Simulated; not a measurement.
# Yb2Au4, PBE: a self-consistent calculation at fixed positions

Program: an electronic-structure code (development build), plane waves with its own PAW datasets. The cell matches entry 1510478 of the Crystallography Open Database, at 1.003 times its volume per atom.

## Input

Lengths are in Å, energies in eV and positions fractional. Keys for the starting density, mixing and convergence are left out.

```yaml
crystal:
  lattice:
    - [-1.81678436, 1.81678436, 4.44987046]
    - [1.81678436, -1.81678436, 4.44987046]
    - [3.63356872, 3.63356872, -8.89974091]
  atoms:
    - { symbol: Yb, position: [0.0, 0.0, 0.0], spin: 1.0 }
    - { symbol: Yb, position: [0.0, 0.0, 0.5], spin: 1.0 }
    - { symbol: Au, position: [0.325, 0.325, 0.0] }
    - { symbol: Au, position: [0.325, 0.325, 0.5] }
    - { symbol: Au, position: [0.675, 0.675, 0.0] }
    - { symbol: Au, position: [0.675, 0.675, 0.5] }
kpoints:
  mp_grid: { grid: [5, 5, 4], shift: [0.0, 0.0, 0.5] }
magnetization:
  spin_polarized: true
scf:
  occupations: { method: fermi_dirac, width: 0.0413 }
hamiltonian:
  pseudopotentials: { kind: paw }
  xc: pbe
basis:
  ecutwfc: 420
```

## Result

- Free energy: -80191.3910 eV per cell, -13365.2318 eV per atom (its zero depends on the PAW datasets)
- Energy extrapolated to zero smearing: -80191.3614 eV per cell
- Valence electrons: 124
- k-points at the start of the run: 30
- Spin: collinear
- Total spin moment of the cell: about 0.3 μB

Electrons near each atom are the smooth valence density's integral over a sphere (radii in Å: Yb 1.40, Au 1.40). The spheres may overlap, only waves up to 11 Å⁻¹ are summed, and the values aren't ionic charges. The spin moments are the program's own, from other spheres that don't overlap.

| Atom | Electrons | Spin moment, μB |
|---|---|---|
| Yb 1 | 22.17 | 0.17 |
| Yb 2 | 22.17 | 0.17 |
| Au 3 | 17.94 | 0.00 |
| Au 4 | 17.94 | 0.00 |
| Au 5 | 17.94 | 0.00 |
| Au 6 | 17.94 | 0.00 |

Long-wave Fourier components of the smooth valence density, as its integral over the cell times exp(-iG·r), in electrons:

| h k l | d, Å | Re | Im |
|---|---|---|---|
| 1 1 -2 | 4.450 | 3.96 | 0.00 |
| 0 1 -2 | 3.364 | 11.6 | 0.00 |
| 0 1 0 | 3.364 | 11.6 | 0.00 |
| 1 0 0 | 3.364 | 11.6 | 0.00 |
| 1 0 -2 | 3.364 | 11.6 | 0.00 |
| 1 -1 0 | 2.569 | 69.7 | 0.00 |
| 0 0 2 | 2.569 | 69.7 | 0.00 |
| 1 2 -4 | 2.298 | 61.5 | 0.00 |
| 1 2 -2 | 2.298 | 61.5 | 0.00 |
| 2 1 -2 | 2.298 | 61.5 | 0.00 |
| 2 1 -4 | 2.298 | 61.5 | 0.00 |
| 0 2 -2 | 2.225 | 6.97 | 0.00 |
| 1 1 0 | 2.225 | 6.97 | 0.00 |
| 1 1 -4 | 2.225 | 6.97 | 0.00 |

This state isn't known to be the ground state.
